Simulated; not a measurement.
# Rb2Se6Pb, Hartree-Fock: a self-consistent calculation at fixed positions

Program: an electronic-structure code (development build), plane waves with its own PAW datasets. The cell is a known structure type with other elements put in, at an estimated volume. It was generated, and needn't be a real material.

## Input

Lengths are in Å, energies in eV and positions fractional. Keys for the starting density, mixing and convergence are left out.

```yaml
crystal:
  lattice:
    - [0.0, 5.03715, 5.03715]
    - [5.03715, 0.0, 5.03715]
    - [5.03715, 5.03715, 0.0]
  atoms:
    - { symbol: Rb, position: [0.25, 0.25, 0.25] }
    - { symbol: Rb, position: [0.75, 0.75, 0.75] }
    - { symbol: Se, position: [0.76, 0.24, 0.24] }
    - { symbol: Se, position: [0.24, 0.76, 0.24] }
    - { symbol: Se, position: [0.24, 0.76, 0.76] }
    - { symbol: Se, position: [0.76, 0.24, 0.76] }
    - { symbol: Se, position: [0.24, 0.24, 0.76] }
    - { symbol: Se, position: [0.76, 0.76, 0.24] }
    - { symbol: Pb, position: [0.0, 0.0, 0.0] }
kpoints:
  mp_grid: { grid: [2, 2, 2], shift: [0, 0, 0] }
magnetization:
  spin_polarized: false
scf:
  occupations: { method: cold, width: 0.2083 }
hamiltonian:
  pseudopotentials: { kind: paw }
  xc: hf
basis:
  ecutwfc: 420
```

## Result

The hybrid ran on the mesh above. Its free energy and density were then corrected to a 3×3×3 mesh, by adding the change that a PBE run showed between the two meshes.

- Free energy: -50793.8787 eV per cell, -5643.7643 eV per atom (its zero depends on the PAW datasets)
- Valence electrons: 128
- k-points at the start of the run: 3
- Spin: not polarised

Electrons near each atom are the smooth valence density's integral over a sphere (radii in Å: Rb 1.40, Se 1.40, Pb 1.40). The spheres may overlap, only waves up to 11 Å⁻¹ are summed, and the values aren't ionic charges.

| Atom | Electrons |
|---|---|
| Rb 1 | 7.47 |
| Rb 2 | 7.47 |
| Se 3 | 14.89 |
| Se 4 | 14.89 |
| Se 5 | 14.89 |
| Se 6 | 14.89 |
| Se 7 | 14.89 |
| Se 8 | 14.89 |
| Pb 9 | 12.73 |

Long-wave Fourier components of the smooth valence density, as its integral over the cell times exp(-iG·r), in electrons:

| h k l | d, Å | Re | Im |
|---|---|---|---|
| 0 0 1 | 5.816 | 16.8 | 0.00 |
| 0 1 0 | 5.816 | 16.8 | 0.00 |
| 1 0 0 | 5.816 | 16.8 | 0.00 |
| 1 1 1 | 5.816 | 16.8 | 0.00 |
| 0 1 1 | 5.037 | 25.2 | 0.00 |
| 1 0 1 | 5.037 | 25.2 | 0.00 |
| 1 1 0 | 5.037 | 25.2 | 0.00 |
| 0 1 -1 | 3.562 | -4.99 | 0.00 |
| 1 0 -1 | 3.562 | -4.99 | 0.00 |
| 1 1 2 | 3.562 | -4.99 | 0.00 |
| 1 2 1 | 3.562 | -4.99 | 0.00 |
| 1 -1 0 | 3.562 | -4.99 | 0.00 |
| 2 1 1 | 3.562 | -4.99 | 0.00 |
| 0 1 2 | 3.038 | 6.23 | 0.00 |

This state isn't known to be the ground state.
